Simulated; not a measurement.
# Hg2Yb, PBE: a self-consistent calculation at fixed positions

Program: an electronic-structure code (development build), plane waves with its own PAW datasets. The cell is strained, with displaced atoms. It was generated, and needn't be a real material.

## Input

Lengths are in Å, energies in eV and positions fractional. Keys for the starting density, mixing and convergence are left out.

```yaml
crystal:
  lattice:
    - [2.47488, 4.277187, 0.002023]
    - [-2.475497, 4.277543, -0.00041]
    - [0.001756, 0.000672, 3.571714]
  atoms:
    - { symbol: Hg, position: [0.330123, 0.324108, 0.440954] }
    - { symbol: Hg, position: [0.646135, 0.679453, 0.515354] }
    - { symbol: Yb, position: [0.992988, 0.97993, 0.004613] }
kpoints:
  mp_grid: { grid: [4, 4, 5], shift: [0.5, 0.5, 0.5] }
magnetization:
  spin_polarized: false
scf:
  occupations: { method: fermi_dirac }
  lower_state_search: "off"
hamiltonian:
  pseudopotentials: { kind: paw }
  xc: pbe
basis:
  ecutwfc: 420
```

## Result

- Free energy: -41423.1892 eV per cell, -13807.7297 eV per atom (its zero depends on the PAW datasets)
- Energy extrapolated to zero smearing: -41423.1280 eV per cell
- Valence electrons: 64
- k-points at the start of the run: 40
- Spin: not polarised

Electrons near each atom are the smooth valence density's integral over a sphere (radii in Å: Hg 1.40, Yb 1.40). The spheres may overlap, only waves up to 11 Å⁻¹ are summed, and the values aren't ionic charges.

| Atom | Electrons |
|---|---|
| Hg 1 | 18.65 |
| Hg 2 | 18.65 |
| Yb 3 | 21.97 |

Long-wave Fourier components of the smooth valence density, as the integral over the cell of the density times exp(-iG·r), in electrons:

| h k l | d, Å | Re | Im |
|---|---|---|---|
| 0 1 0 | 4.285 | 5.46 | 2.60 |
| 1 0 0 | 4.284 | 2.29 | -0.42 |
| 1 1 0 | 4.277 | 3.07 | 2.27 |
| 0 0 1 | 3.572 | -9.42 | -4.32 |
| 1 0 1 | 2.745 | 23.1 | 1.86 |
| 0 1 -1 | 2.744 | 29.9 | 0.23 |
| 0 1 1 | 2.743 | 20.5 | 2.13 |
| 1 1 1 | 2.742 | 31.1 | 5.38 |
| 1 0 -1 | 2.742 | 32.2 | 0.09 |
| 1 1 -1 | 2.741 | 22.1 | 2.57 |
| 1 -1 0 | 2.475 | 34.7 | 0.56 |
| 1 2 0 | 2.471 | 34.2 | 5.28 |
| 2 1 0 | 2.471 | 34.4 | 5.89 |
| 0 2 0 | 2.143 | 1.89 | 3.44 |

This state isn't known to be the ground state.
